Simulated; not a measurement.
# Ga9Ta3, r2SCAN: a self-consistent calculation at fixed positions

Program: an electronic-structure code (development build), plane waves with its own PAW datasets. The cell is a known structure type with other elements put in, at an estimated volume. It was generated, and needn't be a real material.

## Input

Lengths are in Å, energies in eV and positions fractional. Keys for the starting density, mixing and convergence are left out.

```yaml
crystal:
  lattice:
    - [2.925933, 5.06786, 0.0]
    - [-2.925933, 5.06786, 0.0]
    - [-2.925933, 1.689283, 7.097069]
  atoms:
    - { symbol: Ga, position: [0.5, 0.5, 0.0] }
    - { symbol: Ga, position: [0.0, 0.5, 0.0] }
    - { symbol: Ga, position: [0.5, 0.0, 0.0] }
    - { symbol: Ga, position: [0.722, 0.556, 0.666] }
    - { symbol: Ga, position: [0.722, 0.056, 0.666] }
    - { symbol: Ga, position: [0.222, 0.056, 0.666] }
    - { symbol: Ga, position: [0.278, 0.444, 0.334] }
    - { symbol: Ga, position: [0.778, 0.944, 0.334] }
    - { symbol: Ga, position: [0.278, 0.944, 0.334] }
    - { symbol: Ta, position: [0.0, 0.0, 0.0] }
    - { symbol: Ta, position: [0.222, 0.556, 0.666] }
    - { symbol: Ta, position: [0.778, 0.444, 0.334] }
kpoints:
  mp_grid: { grid: [4, 4, 3], shift: [0.0, 0.0, 0.0] }
magnetization:
  spin_polarized: false
scf:
  occupations: { method: tetrahedron }
  lower_state_search: "off"
hamiltonian:
  pseudopotentials: { kind: paw }
  xc: r2scan
basis:
  ecutwfc: 500
```

## Result

- Free energy: -63944.0835 eV per cell, -5328.6736 eV per atom (its zero depends on the PAW datasets)
- Valence electrons: 156
- k-points at the start of the run: 17
- Spin: not polarised

Electrons near each atom are the smooth valence density's integral over a sphere (radii in Å: Ga 1.40, Ta 1.40). The spheres may overlap, only waves up to 11 Å⁻¹ are summed, and the values aren't ionic charges.

| Atom | Electrons |
|---|---|
| Ga 1 | 12.02 |
| Ga 2 | 12.02 |
| Ga 3 | 12.01 |
| Ga 4 | 12.03 |
| Ga 5 | 12.04 |
| Ga 6 | 12.04 |
| Ga 7 | 12.03 |
| Ga 8 | 12.04 |
| Ga 9 | 12.04 |
| Ta 10 | 10.98 |
| Ta 11 | 10.98 |
| Ta 12 | 10.98 |

Long-wave Fourier components of the smooth valence density, as its integral over the cell times exp(-iG·r), in electrons:

| h k l | d, Å | Re | Im |
|---|---|---|---|
| 0 0 1 | 7.097 | -0.39 | 0.00 |
| 1 1 0 | 4.930 | -1.68 | 0.00 |
| 0 1 1 | 4.930 | -1.68 | 0.00 |
| 1 0 0 | 4.930 | -1.68 | 0.00 |
| 0 1 0 | 4.576 | 1.28 | 0.00 |
| 1 0 -1 | 4.576 | 1.28 | 0.00 |
| 1 1 1 | 4.576 | 1.28 | 0.00 |
| 1 1 -1 | 3.670 | -5.08 | 0.00 |
| 1 0 1 | 3.670 | -5.08 | 0.00 |
| 0 1 2 | 3.670 | -5.10 | 0.00 |
| 0 0 2 | 3.549 | 0.54 | 0.00 |
| 1 1 2 | 3.260 | -6.03 | 0.00 |
| 1 0 -2 | 3.260 | -6.03 | 0.00 |
| 0 1 -1 | 3.260 | -6.03 | 0.00 |

This state isn't known to be the ground state.
